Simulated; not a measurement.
# Bi2IO4LuF, a composed functional: a self-consistent calculation at fixed positions

Program: an electronic-structure code (development build), plane waves with its own PAW datasets. The cell is a crystal's, with a point defect. It was generated, and needn't be a real material.

## Input

Lengths are in Å, energies in eV and positions fractional. Keys for the starting density, mixing and convergence are left out.

```yaml
crystal:
  lattice:
    - [3.945047, -0.071851, 0.004488]
    - [-0.071851, 3.976135, -0.041052]
    - [0.011064, -0.101206, 9.476779]
  atoms:
    - { symbol: Bi, position: [0.517329, 0.473357, 0.728016] }
    - { symbol: Bi, position: [0.526491, 0.485994, 0.243159] }
    - { symbol: I, position: [0.03177, 0.011066, 0.506028] }
    - { symbol: O, position: [0.535661, 0.977264, 0.838559] }
    - { symbol: O, position: [0.013593, 0.476809, 0.870636] }
    - { symbol: O, position: [0.479328, 0.006707, 0.133368] }
    - { symbol: O, position: [0.993566, 0.508409, 0.151086] }
    - { symbol: Lu, position: [0.022424, 0.983134, 0.997744] }
    - { symbol: F, position: [0.978092, 0.854264, 0.264747] }
kpoints:
  mp_grid: { grid: [3, 3, 1], shift: [0, 0, 0] }
magnetization:
  spin_polarized: false
scf:
  occupations: { method: fermi_dirac }
hamiltonian:
  pseudopotentials: { kind: paw }
  xc: { exchange: pbe, correlation: pbe, exx: { coeff: 0.25 } }
basis:
  ecutwfc: 420
```

## Result

The hybrid ran on the mesh above. Its free energy and density were then corrected to a 5×5×2 mesh, by adding the change that a PBE run showed between the two meshes.

- Free energy: -50117.5547 eV per cell, -5568.6172 eV per atom (its zero depends on the PAW datasets)
- Valence electrons: 103
- k-points at the start of the run: 5
- Spin: not polarised

Electrons near each atom are the smooth valence density's integral over a sphere (radii in Å: Bi 1.40, I 1.40, O 0.95, Lu 1.40, F 0.96). The spheres may overlap, only waves up to 11 Å⁻¹ are summed, and the values aren't ionic charges.

| Atom | Electrons |
|---|---|
| Bi 1 | 12.59 |
| Bi 2 | 12.84 |
| I 3 | 15.11 |
| O 4 | 5.68 |
| O 5 | 5.67 |
| O 6 | 5.76 |
| O 7 | 5.77 |
| Lu 8 | 22.82 |
| F 9 | 6.78 |

Long-wave Fourier components of the smooth valence density, as its integral over the cell times exp(-iG·r), in electrons:

| h k l | d, Å | Re | Im |
|---|---|---|---|
| 0 0 1 | 9.475 | 20.3 | -5.83 |
| 0 0 2 | 4.738 | 1.44 | -3.41 |
| 0 1 0 | 3.974 | 16.1 | 3.49 |
| 1 0 0 | 3.943 | 18.0 | -1.44 |
| 0 1 -1 | 3.692 | 2.14 | 4.26 |
| 1 0 1 | 3.643 | 8.63 | -6.45 |
| 1 0 -1 | 3.638 | 7.68 | 5.45 |
| 0 1 1 | 3.637 | 12.8 | 0.69 |
| 0 0 3 | 3.158 | -5.47 | 7.45 |
| 0 1 -2 | 3.076 | 40.3 | -3.87 |
| 1 0 2 | 3.033 | 37.1 | -3.42 |
| 1 0 -2 | 3.028 | 38.6 | -12.0 |
| 0 1 2 | 3.014 | 37.2 | 0.84 |
| 1 -1 0 | 2.851 | 26.7 | -11.4 |

This state isn't known to be the ground state.
